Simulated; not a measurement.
# HfF6Rb2, r2SCAN: a self-consistent calculation at fixed positions

Program: an electronic-structure code (development build), plane waves with its own PAW datasets. The cell is strained, with displaced atoms. It was generated, and needn't be a real material.

## Input

Lengths are in Å, energies in eV and positions fractional. Keys for the starting density, mixing and convergence are left out.

```yaml
crystal:
  lattice:
    - [6.240005, -0.05254, 0.029548]
    - [-3.165504, 5.355985, -0.051115]
    - [0.023194, -0.03294, 4.837423]
  atoms:
    - { symbol: Hf, position: [0.990713, 0.010112, 0.953863] }
    - { symbol: F, position: [0.177971, 0.863875, 0.209732] }
    - { symbol: F, position: [0.161861, 0.335648, 0.217876] }
    - { symbol: F, position: [0.649777, 0.809116, 0.285215] }
    - { symbol: F, position: [0.791227, 0.12671, 0.818581] }
    - { symbol: F, position: [0.333512, 0.195455, 0.816003] }
    - { symbol: F, position: [0.802849, 0.708048, 0.755542] }
    - { symbol: Rb, position: [0.359078, 0.639896, 0.682613] }
    - { symbol: Rb, position: [0.69633, 0.392959, 0.339713] }
kpoints:
  mp_grid: { grid: [4, 4, 4], shift: [0.5, 0.0, 0.0] }
magnetization:
  spin_polarized: false
scf:
  occupations: { method: fermi_dirac, width: 0.1064 }
  lower_state_search: "off"
hamiltonian:
  pseudopotentials: { kind: paw }
  xc: r2scan
basis:
  ecutwfc: 500
```

## Result

- Free energy: -27161.4161 eV per cell, -3017.9351 eV per atom (its zero depends on the PAW datasets)
- Energy extrapolated to zero smearing: -27161.4161 eV per cell
- Valence electrons: 86
- k-points at the start of the run: 32
- Spin: not polarised

Electrons near each atom are the smooth valence density's integral over a sphere (radii in Å: Hf 1.40, F 0.96, Rb 1.40). The spheres may overlap, only waves up to 11 Å⁻¹ are summed, and the values aren't ionic charges.

| Atom | Electrons |
|---|---|
| Hf 1 | 24.53 |
| F 2 | 6.70 |
| F 3 | 6.73 |
| F 4 | 6.71 |
| F 5 | 6.82 |
| F 6 | 6.77 |
| F 7 | 6.83 |
| Rb 8 | 7.51 |
| Rb 9 | 7.47 |

Long-wave Fourier components of the smooth valence density, as its integral over the cell times exp(-iG·r), in electrons:

| h k l | d, Å | Re | Im |
|---|---|---|---|
| 1 -1 0 | 5.424 | 28.8 | 5.31 |
| 1 0 0 | 5.345 | 18.4 | 3.00 |
| 0 1 0 | 5.329 | 20.9 | 0.60 |
| 0 0 1 | 4.837 | 21.6 | 5.56 |
| 1 -1 1 | 3.637 | 17.6 | 9.62 |
| 0 1 -1 | 3.606 | 22.0 | -13.1 |
| 1 0 1 | 3.589 | 17.7 | -0.57 |
| 1 0 -1 | 3.584 | 26.3 | -5.16 |
| 1 -1 -1 | 3.583 | 20.7 | -6.52 |
| 0 1 1 | 3.558 | 26.2 | 0.90 |
| 2 -1 0 | 3.120 | 13.5 | 1.74 |
| 1 -2 0 | 3.110 | 15.0 | -0.08 |
| 1 1 0 | 3.065 | 13.5 | -1.16 |
| 2 -2 0 | 2.712 | -0.74 | 2.99 |

This state isn't known to be the ground state.
